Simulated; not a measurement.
# SbLa2, r2SCAN: a self-consistent calculation at fixed positions

Program: an electronic-structure code (development build), plane waves with its own PAW datasets. The system is an isolated atom, molecule or cluster in a periodic box.

## Input

Lengths are in Å, energies in eV and positions fractional. Keys for the starting density, mixing and convergence are left out.

```yaml
crystal:
  lattice:
    - [13.319665, 0.0, 0.0]
    - [0.0, 10.908671, 0.0]
    - [0.0, 0.0, 14.966566]
  atoms:
    - { symbol: Sb, position: [0.607030701, 0.520178101, 0.460473016] }
    - { symbol: La, position: [0.483197413, 0.504562304, 0.650272511] }
    - { symbol: La, position: [0.392969299, 0.479821899, 0.349727489] }
kpoints:
  mp_grid: { grid: [1, 1, 1], shift: [0.0, 0.0, 0.0] }
magnetization:
  spin_polarized: false
scf:
  occupations: { method: fermi_dirac, width: 0.0467 }
  lower_state_search: "off"
hamiltonian:
  pseudopotentials: { kind: paw }
  xc: r2scan
total_charge: 1
basis:
  ecutwfc: 500
```

## Result

- Free energy: -19019.5531 eV per cell, -6339.8510 eV per atom (its zero depends on the PAW datasets)
- Energy extrapolated to zero smearing: -19019.5149 eV per cell
- Valence electrons: 36
- k-points at the start of the run: 1
- Spin: not polarised

Electrons near each atom are the smooth valence density's integral over a sphere (radii in Å: Sb 1.40, La 1.40). The spheres may overlap, only waves up to 11 Å⁻¹ are summed, and the values aren't ionic charges.

| Atom | Electrons |
|---|---|
| Sb 1 | 12.96 |
| La 2 | 8.10 |
| La 3 | 8.10 |

Long-wave Fourier components of the smooth valence density, as its integral over the cell times exp(-iG·r), in electrons:

| h k l | d, Å | Re | Im |
|---|---|---|---|
| 0 0 1 | 14.967 | -26.4 | -3.68 |
| 1 0 0 | 13.320 | -29.0 | 2.24 |
| 0 1 0 | 10.909 | -33.5 | 0.92 |
| 1 0 1 | 9.950 | 19.4 | -3.33 |
| 1 0 -1 | 9.950 | 22.5 | -5.96 |
| 0 1 1 | 8.816 | 23.9 | 2.20 |
| 0 1 -1 | 8.816 | 25.3 | -4.60 |
| 1 1 0 | 8.440 | 25.2 | -2.98 |
| 1 -1 0 | 8.440 | 28.8 | -1.41 |
| 0 0 2 | 7.483 | 7.59 | 6.46 |
| 1 1 1 | 7.351 | -16.2 | 5.02 |
| 1 1 -1 | 7.351 | -20.0 | 5.79 |
| 1 -1 1 | 7.351 | -20.1 | 1.50 |
| 1 -1 -1 | 7.351 | -21.9 | 5.46 |

This state isn't known to be the ground state.
